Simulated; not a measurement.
# NaLi5Sn5Mg2, PBE: a self-consistent calculation at fixed positions

Program: an electronic-structure code (development build), plane waves with its own PAW datasets. The cell is a stack of two films. It was generated, and needn't be a real material.

## Input

Lengths are in Å, energies in eV and positions fractional. Keys for the starting density, mixing and convergence are left out.

```yaml
crystal:
  lattice:
    - [4.672462, 0.000231, 0.01161]
    - [-2.336431, -4.04141, -0.003971]
    - [0.036006, -0.006567, 14.616878]
  atoms:
    - { symbol: Na, position: [0.771099, 0.433137, 0.557991] }
    - { symbol: Li, position: [0.411404, 0.708846, 0.026817] }
    - { symbol: Li, position: [0.040001, 0.046631, 0.077064] }
    - { symbol: Sn, position: [0.380842, 0.701671, 0.421462] }
    - { symbol: Sn, position: [0.409436, 0.737618, 0.227115] }
    - { symbol: Li, position: [0.410599, 0.755446, 0.588615] }
    - { symbol: Sn, position: [0.031183, 0.057324, 0.667945] }
    - { symbol: Li, position: [0.070418, 0.069783, 0.329654] }
    - { symbol: Sn, position: [0.725191, 0.417571, 0.140156] }
    - { symbol: Li, position: [0.08649, 0.047515, 0.498792] }
    - { symbol: Sn, position: [0.617458, 0.84567, 0.864049] }
    - { symbol: Mg, position: [0.969217, 0.531755, 0.928178] }
    - { symbol: Mg, position: [0.325562, 0.179328, 0.795557] }
kpoints:
  mp_grid: { grid: [5, 5, 2], shift: [0.0, 0.0, 0.5] }
magnetization:
  spin_polarized: false
scf:
  occupations: { method: fermi_dirac }
  lower_state_search: "off"
hamiltonian:
  pseudopotentials: { kind: paw }
  xc: pbe
basis:
  ecutwfc: 420
```

## Result

- Free energy: -36477.5221 eV per cell, -2805.9632 eV per atom (its zero depends on the PAW datasets)
- Energy extrapolated to zero smearing: -36477.4411 eV per cell
- Valence electrons: 114
- k-points at the start of the run: 25
- Spin: not polarised

Electrons near each atom are the smooth valence density's integral over a sphere (radii in Å: Na 1.40, Li 1.40, Sn 1.40, Mg 1.40). The spheres may overlap, only waves up to 11 Å⁻¹ are summed, and the values aren't ionic charges.

| Atom | Electrons |
|---|---|
| Na 1 | 8.43 |
| Li 2 | 2.87 |
| Li 3 | 2.66 |
| Sn 4 | 12.31 |
| Sn 5 | 12.27 |
| Li 6 | 2.88 |
| Sn 7 | 12.46 |
| Li 8 | 2.57 |
| Sn 9 | 12.29 |
| Li 10 | 2.93 |
| Sn 11 | 12.43 |
| Mg 12 | 8.99 |
| Mg 13 | 9.30 |

Long-wave Fourier components of the smooth valence density, as its integral over the cell times exp(-iG·r), in electrons:

| h k l | d, Å | Re | Im |
|---|---|---|---|
| 0 0 1 | 14.617 | 2.80 | 5.66 |
| 0 0 2 | 7.308 | -4.97 | -0.23 |
| 0 0 3 | 4.872 | -19.1 | 8.03 |
| 1 -1 0 | 4.045 | -3.19 | 8.03 |
| 1 0 0 | 4.045 | -7.65 | -0.60 |
| 0 1 0 | 4.041 | -2.91 | 13.0 |
| 1 0 1 | 3.903 | -2.94 | 23.1 |
| 1 -1 1 | 3.903 | 0.28 | 11.1 |
| 0 1 1 | 3.896 | 7.21 | 16.2 |
| 1 -1 -1 | 3.895 | -11.3 | -20.0 |
| 0 1 -1 | 3.894 | -18.0 | -16.2 |
| 1 0 -1 | 3.894 | -0.25 | -2.49 |
| 0 0 4 | 3.654 | -15.3 | 10.1 |
| 1 0 2 | 3.546 | 19.3 | -2.22 |

This state isn't known to be the ground state.
